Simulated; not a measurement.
# Pt2Cr4Te8, a composed functional: a self-consistent calculation at fixed positions

Program: an electronic-structure code (development build), plane waves with its own PAW datasets. The cell is a known structure type with other elements put in, at an estimated volume. It was generated, and needn't be a real material.

## Input

Lengths are in Å, energies in eV and positions fractional. Keys for the starting density, mixing and convergence are left out.

```yaml
crystal:
  lattice:
    - [0.0, 5.712669, 5.712669]
    - [5.712669, 0.0, 5.712669]
    - [5.712669, 5.712669, 0.0]
  atoms:
    - { symbol: Pt, position: [0.125, 0.125, 0.125] }
    - { symbol: Pt, position: [0.875, 0.875, 0.875] }
    - { symbol: Cr, position: [0.5, 0.5, 0.5] }
    - { symbol: Cr, position: [0.0, 0.5, 0.5] }
    - { symbol: Cr, position: [0.5, 0.5, 0.0] }
    - { symbol: Cr, position: [0.5, 0.0, 0.5] }
    - { symbol: Te, position: [0.262, 0.262, 0.262] }
    - { symbol: Te, position: [0.286, 0.738, 0.738] }
    - { symbol: Te, position: [0.262, 0.262, 0.714] }
    - { symbol: Te, position: [0.738, 0.286, 0.738] }
    - { symbol: Te, position: [0.714, 0.262, 0.262] }
    - { symbol: Te, position: [0.738, 0.738, 0.738] }
    - { symbol: Te, position: [0.262, 0.714, 0.262] }
    - { symbol: Te, position: [0.738, 0.738, 0.286] }
kpoints:
  mp_grid: { grid: [3, 3, 3], shift: [0.0, 0.0, 0.0] }
magnetization:
  spin_polarized: false
scf:
  occupations: { method: gaussian, width: 0.1824 }
  lower_state_search: "off"
hamiltonian:
  pseudopotentials: { kind: paw }
  xc:
    exchange: { pbe: { weight: 1.0, kappa: 0.822, mu: 0.26 } }
    correlation: { pbe: { weight: 1.0, beta: 0.039 } }
basis:
  ecutwfc: 420
```

## Result

- Free energy: -95041.7823 eV per cell, -6788.6987 eV per atom (its zero depends on the PAW datasets)
- Energy extrapolated to zero smearing: -95041.5154 eV per cell
- Valence electrons: 220
- k-points at the start of the run: 4
- Spin: not polarised

Electrons near each atom are the smooth valence density's integral over a sphere (radii in Å: Pt 1.40, Cr 1.40, Te 1.40). The spheres may overlap, only waves up to 11 Å⁻¹ are summed, and the values aren't ionic charges.

| Atom | Electrons |
|---|---|
| Pt 1 | 16.88 |
| Pt 2 | 16.88 |
| Cr 3 | 13.25 |
| Cr 4 | 13.25 |
| Cr 5 | 13.25 |
| Cr 6 | 13.25 |
| Te 7 | 14.15 |
| Te 8 | 14.15 |
| Te 9 | 14.15 |
| Te 10 | 14.15 |
| Te 11 | 14.15 |
| Te 12 | 14.15 |
| Te 13 | 14.15 |
| Te 14 | 14.15 |

Long-wave Fourier components of the smooth valence density, as its integral over the cell times exp(-iG·r), in electrons:

| h k l | d, Å | Re | Im |
|---|---|---|---|
| 0 0 1 | 6.596 | -15.2 | 0.00 |
| 0 1 0 | 6.596 | -15.2 | 0.00 |
| 1 0 0 | 6.596 | -15.2 | 0.00 |
| 1 1 1 | 6.596 | 15.2 | 0.00 |
| 1 2 1 | 4.040 | -29.0 | 0.00 |
| 2 1 1 | 4.040 | -29.0 | 0.00 |
| 0 1 -1 | 4.040 | 29.0 | 0.00 |
| 1 0 -1 | 4.040 | 29.0 | 0.00 |
| 1 1 2 | 4.040 | -29.0 | 0.00 |
| 1 -1 0 | 4.040 | 29.0 | 0.00 |
| 0 1 2 | 3.445 | -34.3 | 0.00 |
| 0 2 1 | 3.445 | -34.3 | 0.00 |
| 1 0 2 | 3.445 | -34.3 | 0.00 |
| 1 2 2 | 3.445 | -34.3 | 0.00 |

This state isn't known to be the ground state.
